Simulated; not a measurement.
# Rb2NaFeF6, PBEsol +U: a self-consistent calculation at fixed positions

Program: an electronic-structure code (development build), plane waves with its own PAW datasets. The cell is a known structure type with other elements put in, at an estimated volume. It was generated, and needn't be a real material.

## Input

Lengths are in Å, energies in eV and positions fractional. Keys for the starting density, mixing and convergence are left out.

```yaml
crystal:
  lattice:
    - [0.0, 4.257976, 4.257976]
    - [4.257976, 0.0, 4.257976]
    - [4.257976, 4.257976, 0.0]
  atoms:
    - { symbol: Rb, position: [0.25, 0.25, 0.25] }
    - { symbol: Rb, position: [0.75, 0.75, 0.75] }
    - { symbol: Na, position: [0.5, 0.5, 0.5] }
    - { symbol: Fe, position: [0.0, 0.0, 0.0] }
    - { symbol: F, position: [0.77, 0.23, 0.23] }
    - { symbol: F, position: [0.23, 0.77, 0.23] }
    - { symbol: F, position: [0.23, 0.77, 0.77] }
    - { symbol: F, position: [0.77, 0.23, 0.77] }
    - { symbol: F, position: [0.23, 0.23, 0.77] }
    - { symbol: F, position: [0.77, 0.77, 0.23] }
kpoints:
  mp_grid: { grid: [4, 4, 4], shift: [0.0, 0.0, 0.0] }
magnetization:
  spin_polarized: true
scf:
  occupations: { method: fermi_dirac }
hamiltonian:
  pseudopotentials: { kind: paw }
  xc: pbesol
  hubbard:
    projectors: all-electron-ortho-atomic
    sites:
      - { species: Fe, l: d, u_eff: 5.85 }
      - { species: F, l: p, u_eff: 0.0 }
    v: [{ species: [Fe, F], l: [d, p], v: 0.62, r_cut: 2.35 }]
basis:
  ecutwfc: 420
```

## Result

- Free energy: -17169.1967 eV per cell, -1716.9197 eV per atom (its zero depends on the PAW datasets)
- Energy extrapolated to zero smearing: -17169.1967 eV per cell
- Valence electrons: 85
- k-points at the start of the run: 36 (the crystal's symmetry wasn't imposed)
- Spin: collinear
- Total spin moment of the cell: about 5.0 μB

Electrons near each atom are the smooth valence density's integral over a sphere (radii in Å: Rb 1.40, Na 1.40, Fe 1.40, F 0.96). The spheres may overlap, only waves up to 11 Å⁻¹ are summed, and the values aren't ionic charges. The spin moments are the program's own, from other spheres that don't overlap.

| Atom | Electrons | Spin moment, μB |
|---|---|---|
| Rb 1 | 7.46 | 0.00 |
| Rb 2 | 7.46 | 0.00 |
| Na 3 | 8.41 | 0.00 |
| Fe 4 | 15.84 | 4.03 |
| F 5 | 6.70 | 0.09 |
| F 6 | 6.70 | 0.09 |
| F 7 | 6.70 | 0.09 |
| F 8 | 6.70 | 0.09 |
| F 9 | 6.70 | 0.09 |
| F 10 | 6.70 | 0.09 |

Long-wave Fourier components of the smooth valence density, as its integral over the cell times exp(-iG·r), in electrons:

| h k l | d, Å | Re | Im |
|---|---|---|---|
| 0 0 1 | 4.917 | 10.6 | 0.00 |
| 0 1 0 | 4.917 | 10.6 | 0.00 |
| 1 0 0 | 4.917 | 10.6 | 0.00 |
| 1 1 1 | 4.917 | 10.6 | 0.00 |
| 0 1 1 | 4.258 | 21.6 | 0.00 |
| 1 0 1 | 4.258 | 21.6 | 0.00 |
| 1 1 0 | 4.258 | 21.6 | 0.00 |
| 0 1 -1 | 3.011 | 15.8 | 0.00 |
| 1 0 -1 | 3.011 | 15.8 | 0.00 |
| 1 1 2 | 3.011 | 15.8 | 0.00 |
| 1 2 1 | 3.011 | 15.8 | 0.00 |
| 1 -1 0 | 3.011 | 15.8 | 0.00 |
| 2 1 1 | 3.011 | 15.8 | 0.00 |
| 0 1 2 | 2.568 | 2.68 | 0.00 |

This state isn't known to be the ground state.
